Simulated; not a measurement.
# ReNiSn6Sr2, r2SCAN: a self-consistent calculation at fixed positions

Program: an electronic-structure code (development build), plane waves with its own PAW datasets. The cell is a known structure type with other elements put in, at an estimated volume. It was generated, and needn't be a real material.

## Input

Lengths are in Å, energies in eV and positions fractional. Keys for the starting density, mixing and convergence are left out.

```yaml
crystal:
  lattice:
    - [0.0, 6.823581, 0.0]
    - [6.823581, 0.0, 0.0]
    - [3.41179, 3.41179, -4.871639]
  atoms:
    - { symbol: Re, position: [0.5, 0.5, 0.0] }
    - { symbol: Ni, position: [0.0, 0.0, 0.0] }
    - { symbol: Sn, position: [0.2277, 0.2861, 0.0] }
    - { symbol: Sn, position: [0.2861, 0.7723, 0.0] }
    - { symbol: Sn, position: [0.7723, 0.7139, 0.0] }
    - { symbol: Sn, position: [0.7139, 0.2277, 0.0] }
    - { symbol: Sn, position: [0.2571, 0.2571, 0.4858] }
    - { symbol: Sn, position: [0.7429, 0.7429, 0.5142] }
    - { symbol: Sr, position: [0.75, 0.25, 0.5] }
    - { symbol: Sr, position: [0.25, 0.75, 0.5] }
kpoints:
  mp_grid: { grid: [3, 3, 4], shift: [0.0, 0.0, 0.0] }
magnetization:
  spin_polarized: false
scf:
  occupations: { method: fermi_dirac }
  lower_state_search: "off"
hamiltonian:
  pseudopotentials: { kind: paw }
  xc: r2scan
basis:
  ecutwfc: 500
```

## Result

- Free energy: -60063.7556 eV per cell, -6006.3756 eV per atom (its zero depends on the PAW datasets)
- Energy extrapolated to zero smearing: -60063.6545 eV per cell
- Valence electrons: 137
- k-points at the start of the run: 19
- Spin: not polarised

Electrons near each atom are the smooth valence density's integral over a sphere (radii in Å: Re 1.40, Ni 1.38, Sn 1.40, Sr 1.40). The spheres may overlap, only waves up to 11 Å⁻¹ are summed, and the values aren't ionic charges.

| Atom | Electrons |
|---|---|
| Re 1 | 14.88 |
| Ni 2 | 18.00 |
| Sn 3 | 12.55 |
| Sn 4 | 12.55 |
| Sn 5 | 12.55 |
| Sn 6 | 12.55 |
| Sn 7 | 12.54 |
| Sn 8 | 12.54 |
| Sr 9 | 8.13 |
| Sr 10 | 8.13 |

Long-wave Fourier components of the smooth valence density, as its integral over the cell times exp(-iG·r), in electrons:

| h k l | d, Å | Re | Im |
|---|---|---|---|
| 0 1 0 | 5.589 | 0.92 | 0.00 |
| 0 1 1 | 5.589 | 0.92 | 0.00 |
| 1 0 0 | 5.589 | 0.92 | 0.00 |
| 1 0 1 | 5.589 | 0.92 | 0.00 |
| 0 0 1 | 4.872 | 36.2 | 0.00 |
| 1 1 1 | 4.825 | 34.6 | 0.00 |
| 1 -1 0 | 4.825 | 34.6 | 0.00 |
| 1 1 0 | 3.428 | 15.4 | 0.00 |
| 1 1 2 | 3.428 | 15.4 | 0.00 |
| 1 -1 1 | 3.428 | 15.4 | 0.00 |
| 1 -1 -1 | 3.428 | 15.4 | 0.00 |
| 0 2 1 | 3.412 | 19.0 | 0.00 |
| 2 0 1 | 3.412 | 19.0 | 0.00 |
| 0 1 2 | 2.933 | 6.03 | 0.00 |

This state isn't known to be the ground state.
